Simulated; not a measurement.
# NaIO3, a composed functional: a self-consistent calculation at fixed positions

Program: an electronic-structure code (development build), plane waves with its own PAW datasets. The cell matches entry 1010597 of the Crystallography Open Database, at 1.035 times its volume per atom.

## Input

Lengths are in Å, energies in eV and positions fractional. Keys for the starting density, mixing and convergence are left out.

```yaml
crystal:
  lattice:
    - [2.90809873, 3.22166763, 0.0]
    - [2.90809873, -3.22166763, 0.0]
    - [0.0, 0.0, -4.09662603]
  atoms:
    - { symbol: Na, position: [0.0, 0.0, 0.0] }
    - { symbol: I, position: [0.5, 0.5, 0.5] }
    - { symbol: O, position: [0.0, 0.0, 0.5] }
    - { symbol: O, position: [0.5, 0.0, 0.0] }
    - { symbol: O, position: [0.0, 0.5, 0.0] }
kpoints:
  mp_grid: { grid: [4, 4, 5], shift: [0.5, 0.5, 0.0] }
magnetization:
  spin_polarized: false
scf:
  occupations: { method: fermi_dirac }
  lower_state_search: "off"
hamiltonian:
  pseudopotentials: { kind: paw }
  xc: { exchange: r2scan, correlation: pbesol }
basis:
  ecutwfc: 500
```

## Result

- Free energy: -10724.7590 eV per cell, -2144.9518 eV per atom (its zero depends on the PAW datasets)
- Energy extrapolated to zero smearing: -10724.6210 eV per cell
- Valence electrons: 44
- k-points at the start of the run: 18
- Spin: not polarised

Electrons near each atom are the smooth valence density's integral over a sphere (radii in Å: Na 1.40, I 1.40, O 0.95). The spheres may overlap, only waves up to 11 Å⁻¹ are summed, and the values aren't ionic charges.

| Atom | Electrons |
|---|---|
| Na 1 | 9.09 |
| I 2 | 14.49 |
| O 3 | 5.33 |
| O 4 | 5.30 |
| O 5 | 5.30 |

Long-wave Fourier components of the smooth valence density, as the integral over the cell of the density times exp(-iG·r), in electrons:

| h k l | d, Å | Re | Im |
|---|---|---|---|
| 1 0 0 | 4.317 | 0.30 | 0.00 |
| 0 1 0 | 4.317 | 0.30 | 0.00 |
| 0 0 1 | 4.097 | 0.42 | 0.00 |
| 1 -1 0 | 3.222 | 12.8 | 0.00 |
| 0 1 1 | 2.972 | 12.2 | 0.00 |
| 0 1 -1 | 2.972 | 12.2 | 0.00 |
| 1 0 1 | 2.972 | 12.2 | 0.00 |
| 1 0 -1 | 2.972 | 12.2 | 0.00 |
| 1 1 0 | 2.908 | 12.1 | 0.00 |
| 1 -1 1 | 2.532 | -13.7 | 0.00 |
| 1 -1 -1 | 2.532 | -13.7 | 0.00 |
| 1 1 1 | 2.371 | -12.7 | 0.00 |
| 1 1 -1 | 2.371 | -12.7 | 0.00 |
| 2 0 0 | 2.159 | 22.4 | 0.00 |

This state isn't known to be the ground state.
